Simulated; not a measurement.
# Se4MnS7, a composed functional: a self-consistent calculation at fixed positions

Program: an electronic-structure code (development build), plane waves with its own PAW datasets. The cell is a known structure type with other elements put in, at an estimated volume. It was generated, and needn't be a real material.

## Input

Lengths are in Å, energies in eV and positions fractional. Keys for the starting density, mixing and convergence are left out.

```yaml
crystal:
  lattice:
    - [0.0, 3.813682, 0.0]
    - [6.203717, -1.906841, 0.0]
    - [2.894546, 0.0, -10.990377]
  atoms:
    - { symbol: Se, position: [0.12159, 0.24318, 0.07234] }
    - { symbol: Se, position: [0.87841, 0.75682, 0.92766] }
    - { symbol: Se, position: [0.3212, 0.6424, 0.33743] }
    - { symbol: Se, position: [0.6788, 0.3576, 0.66257] }
    - { symbol: Mn, position: [0.0, 0.0, 0.5] }
    - { symbol: S, position: [0.969, 0.938, 0.3005] }
    - { symbol: S, position: [0.031, 0.062, 0.6995] }
    - { symbol: S, position: [0.2574, 0.5148, 0.8559] }
    - { symbol: S, position: [0.7426, 0.4852, 0.1441] }
    - { symbol: S, position: [0.351, 0.702, 0.5473] }
    - { symbol: S, position: [0.649, 0.298, 0.4527] }
    - { symbol: S, position: [0.5, 0.0, 0.0] }
kpoints:
  mp_grid: { grid: [5, 3, 2], shift: [0.5, 0.0, 0.5] }
magnetization:
  spin_polarized: false
scf:
  occupations: { method: fermi_dirac, width: 0.0103 }
  lower_state_search: "off"
hamiltonian:
  pseudopotentials: { kind: paw }
  xc: { exchange: r2scan, correlation: pbe }
basis:
  ecutwfc: 500
```

## Result

- Free energy: -32147.6689 eV per cell, -2678.9724 eV per atom (its zero depends on the PAW datasets)
- Energy extrapolated to zero smearing: -32147.6664 eV per cell
- Valence electrons: 121
- k-points at the start of the run: 15
- Spin: not polarised

Electrons near each atom are the smooth valence density's integral over a sphere (radii in Å: Se 1.40, Mn 1.40, S 1.32). The spheres may overlap, only waves up to 11 Å⁻¹ are summed, and the values aren't ionic charges.

| Atom | Electrons |
|---|---|
| Se 1 | 14.68 |
| Se 2 | 14.68 |
| Se 3 | 14.67 |
| Se 4 | 14.67 |
| Mn 5 | 14.26 |
| S 6 | 5.13 |
| S 7 | 5.13 |
| S 8 | 5.04 |
| S 9 | 5.04 |
| S 10 | 5.14 |
| S 11 | 5.14 |
| S 12 | 5.09 |

Long-wave Fourier components of the smooth valence density, as its integral over the cell times exp(-iG·r), in electrons:

| h k l | d, Å | Re | Im |
|---|---|---|---|
| 0 0 1 | 10.990 | -4.58 | 0.00 |
| 0 1 0 | 5.999 | -1.78 | 0.00 |
| 0 1 1 | 5.940 | 2.31 | 0.00 |
| 0 0 2 | 5.495 | 20.4 | 0.00 |
| 0 1 -1 | 4.779 | -10.1 | 0.00 |
| 0 1 2 | 4.691 | -18.5 | 0.00 |
| 0 0 3 | 3.663 | 15.7 | 0.00 |
| 1 0 0 | 3.635 | 17.3 | 0.00 |
| 1 -1 0 | 3.635 | 17.3 | 0.00 |
| 0 1 -2 | 3.619 | 51.1 | 0.00 |
| 0 1 3 | 3.555 | -38.8 | 0.00 |
| 1 0 1 | 3.533 | -10.0 | 0.00 |
| 1 -1 -1 | 3.533 | -10.1 | 0.00 |
| 1 0 -1 | 3.374 | 24.7 | 0.00 |

This state isn't known to be the ground state.
